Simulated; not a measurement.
# Se4GaAg, PBEsol: a self-consistent calculation at fixed positions

Program: an electronic-structure code (development build), plane waves with its own PAW datasets. The cell is a crystal's, with a point defect. It was generated, and needn't be a real material.

## Input

Lengths are in Å, energies in eV and positions fractional. Keys for the starting density, mixing and convergence are left out.

```yaml
crystal:
  lattice:
    - [-0.116282, 5.480479, -0.032555]
    - [5.649642, -0.116282, -0.047292]
    - [2.811283, 2.712803, -5.247481]
  atoms:
    - { symbol: Se, position: [0.369306, 0.398202, 0.747129] }
    - { symbol: Se, position: [0.614136, 0.115315, 0.261707] }
    - { symbol: Se, position: [0.848495, 0.881332, 0.758371] }
    - { symbol: Se, position: [0.118181, 0.572997, 0.243788] }
    - { symbol: Ga, position: [0.493019, 0.501582, 0.988908] }
    - { symbol: Ag, position: [0.997988, 0.973982, 0.03025] }
kpoints:
  mp_grid: { grid: [4, 4, 4], shift: [0.5, 0.0, 0.0] }
magnetization:
  spin_polarized: false
scf:
  occupations: { method: fermi_dirac, width: 0.038 }
  lower_state_search: "off"
hamiltonian:
  pseudopotentials: { kind: paw }
  xc: pbesol
total_charge: -1
basis:
  ecutwfc: 420
```

## Result

- Free energy: -32954.0848 eV per cell, -5492.3475 eV per atom (its zero depends on the PAW datasets)
- Energy extrapolated to zero smearing: -32954.0709 eV per cell
- Valence electrons: 97
- k-points at the start of the run: 32
- Spin: not polarised

Electrons near each atom are the smooth valence density's integral over a sphere (radii in Å: Se 1.40, Ga 1.40, Ag 1.40). The spheres may overlap, only waves up to 11 Å⁻¹ are summed, and the values aren't ionic charges.

| Atom | Electrons |
|---|---|
| Se 1 | 15.11 |
| Se 2 | 14.96 |
| Se 3 | 15.06 |
| Se 4 | 15.13 |
| Ga 5 | 12.66 |
| Ag 6 | 18.37 |

Long-wave Fourier components of the smooth valence density, as its integral over the cell times exp(-iG·r), in electrons:

| h k l | d, Å | Re | Im |
|---|---|---|---|
| 0 0 1 | 5.207 | 27.2 | -2.24 |
| 0 1 1 | 4.999 | 0.45 | 1.55 |
| 0 1 0 | 4.927 | 1.85 | 0.84 |
| 1 0 1 | 4.872 | 5.15 | -5.51 |
| 1 0 0 | 4.823 | 3.37 | 0.57 |
| 1 -1 0 | 4.016 | 24.9 | 6.66 |
| 1 1 1 | 3.851 | 23.5 | 6.69 |
| 1 -1 -1 | 3.185 | 24.5 | -43.6 |
| 1 -1 1 | 3.175 | 21.1 | 41.1 |
| 1 1 2 | 3.127 | 25.8 | -44.5 |
| 1 1 0 | 3.066 | 16.2 | 45.7 |
| 0 1 2 | 2.980 | 6.16 | 0.70 |
| 1 0 2 | 2.948 | 1.22 | -7.58 |
| 0 1 -1 | 2.934 | 5.50 | 5.34 |

This state isn't known to be the ground state.
